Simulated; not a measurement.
# TbGaNi2, a composed functional: a self-consistent calculation at fixed positions

Program: an electronic-structure code (development build), plane waves with its own PAW datasets. The cell is a known structure type with other elements put in, then strained and with its atoms displaced. It was generated, and needn't be a real material.

## Input

Lengths are in Å, energies in eV and positions fractional. Keys for the starting density, mixing and convergence are left out.

```yaml
crystal:
  lattice:
    - [0.021978, 3.199988, 3.251234]
    - [3.033137, -0.001445, 3.274657]
    - [3.125174, 3.315448, -0.093482]
  atoms:
    - { symbol: Tb, position: [0.483809, 0.486761, 0.498558] }
    - { symbol: Ga, position: [0.000433, 0.013579, 0.012962] }
    - { symbol: Ni, position: [0.245895, 0.254238, 0.265084] }
    - { symbol: Ni, position: [0.762323, 0.733587, 0.746263] }
kpoints:
  mp_grid: { grid: [5, 5, 5], shift: [0.0, 0.0, 0.5] }
magnetization:
  spin_polarized: false
scf:
  occupations: { method: fermi_dirac }
  lower_state_search: "off"
hamiltonian:
  pseudopotentials: { kind: paw }
  xc: { exchange: slater, correlation: lda }
basis:
  ecutwfc: 420
```

## Result

- Free energy: -24983.7605 eV per cell, -6245.9401 eV per atom (its zero depends on the PAW datasets)
- Energy extrapolated to zero smearing: -24983.3338 eV per cell
- Valence electrons: 68
- k-points at the start of the run: 63
- Spin: not polarised

Electrons near each atom are the smooth valence density's integral over a sphere (radii in Å: Tb 1.40, Ga 1.40, Ni 1.38). The spheres may overlap, only waves up to 11 Å⁻¹ are summed, and the values aren't ionic charges.

| Atom | Electrons |
|---|---|
| Tb 1 | 17.07 |
| Ga 2 | 11.97 |
| Ni 3 | 17.49 |
| Ni 4 | 17.50 |

Long-wave Fourier components of the smooth valence density, as its integral over the cell times exp(-iG·r), in electrons:

| h k l | d, Å | Re | Im |
|---|---|---|---|
| 0 0 1 | 3.818 | -5.29 | -0.90 |
| 1 1 1 | 3.678 | -1.07 | -4.34 |
| 0 1 0 | 3.671 | -5.25 | -2.05 |
| 1 0 0 | 3.642 | -1.70 | -1.42 |
| 1 1 0 | 3.308 | -6.69 | 1.11 |
| 1 0 1 | 3.255 | -6.51 | 2.32 |
| 0 1 1 | 3.066 | -6.49 | -0.51 |
| 0 1 -1 | 2.362 | 40.8 | 2.42 |
| 2 1 1 | 2.281 | 39.2 | 0.17 |
| 1 1 2 | 2.273 | 39.0 | -1.43 |
| 1 0 -1 | 2.273 | 39.4 | 1.65 |
| 1 2 1 | 2.225 | 38.2 | 0.85 |
| 1 -1 0 | 2.193 | 38.3 | -0.66 |
| 1 1 -1 | 2.016 | 0.28 | -1.37 |

This state isn't known to be the ground state.
